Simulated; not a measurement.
# Cs4C6, a composed functional: a self-consistent calculation at fixed positions

Program: an electronic-structure code (development build), plane waves with its own PAW datasets. The cell is a known structure type with other elements put in, then strained and with its atoms displaced. It was generated, and needn't be a real material.

## Input

Lengths are in Å, energies in eV and positions fractional. Keys for the starting density, mixing and convergence are left out.

```yaml
crystal:
  lattice:
    - [-4.666646, 0.058808, 4.21918]
    - [4.574444, 0.117173, 4.121761]
    - [-0.002207, 6.692298, 4.310306]
  atoms:
    - { symbol: Cs, position: [0.754074, 0.257376, 0.49314] }
    - { symbol: Cs, position: [0.249263, 0.736476, 0.504717] }
    - { symbol: C, position: [0.125465, 0.14152, 0.144068] }
    - { symbol: C, position: [0.269926, 0.258561, 0.857015] }
    - { symbol: C, position: [0.880579, 0.892288, 0.858612] }
    - { symbol: C, position: [0.7439, 0.747636, 0.141693] }
    - { symbol: C, position: [0.86894, 0.853415, 0.2878] }
    - { symbol: C, position: [0.145636, 0.146673, 0.718701] }
    - { symbol: Cs, position: [0.728467, 0.287498, 0.984373] }
    - { symbol: Cs, position: [0.307097, 0.732099, 0.980719] }
kpoints:
  mp_grid: { grid: [3, 4, 3], shift: [0.5, 0.5, 0.5] }
magnetization:
  spin_polarized: false
scf:
  occupations: { method: gaussian, width: 0.0856 }
  lower_state_search: "off"
hamiltonian:
  pseudopotentials: { kind: paw }
  xc: { exchange: pbe, correlation: lda }
basis:
  ecutwfc: 420
```

## Result

- Free energy: -24456.6552 eV per cell, -2445.6655 eV per atom (its zero depends on the PAW datasets)
- Energy extrapolated to zero smearing: -24456.6267 eV per cell
- Valence electrons: 60
- k-points at the start of the run: 18
- Spin: not polarised

Electrons near each atom are the smooth valence density's integral over a sphere (radii in Å: Cs 1.40, C 1.06). The spheres may overlap, only waves up to 11 Å⁻¹ are summed, and the values aren't ionic charges.

| Atom | Electrons |
|---|---|
| Cs 1 | 6.72 |
| Cs 2 | 6.72 |
| C 3 | 3.32 |
| C 4 | 3.37 |
| C 5 | 3.39 |
| C 6 | 3.35 |
| C 7 | 3.34 |
| C 8 | 3.42 |
| Cs 9 | 6.76 |
| Cs 10 | 6.75 |

Long-wave Fourier components of the smooth valence density, as its integral over the cell times exp(-iG·r), in electrons:

| h k l | d, Å | Re | Im |
|---|---|---|---|
| 0 0 1 | 6.599 | 7.48 | 1.43 |
| 1 0 1 | 5.704 | 5.83 | -0.47 |
| 0 1 1 | 5.641 | 7.01 | -0.16 |
| 1 0 0 | 5.605 | 5.99 | 0.07 |
| 0 1 0 | 5.470 | 5.77 | -0.41 |
| 1 -1 0 | 4.619 | -1.07 | 0.93 |
| 1 1 1 | 4.167 | -3.08 | -0.30 |
| 1 -1 -1 | 3.809 | 6.61 | 1.25 |
| 1 -1 1 | 3.760 | 6.36 | -0.38 |
| 0 1 2 | 3.643 | -5.76 | 0.47 |
| 1 0 2 | 3.638 | -6.55 | 0.19 |
| 1 1 2 | 3.593 | 10.4 | 1.38 |
| 1 0 -1 | 3.561 | -6.42 | 0.76 |
| 0 1 -1 | 3.506 | -4.40 | -0.32 |

This state isn't known to be the ground state.
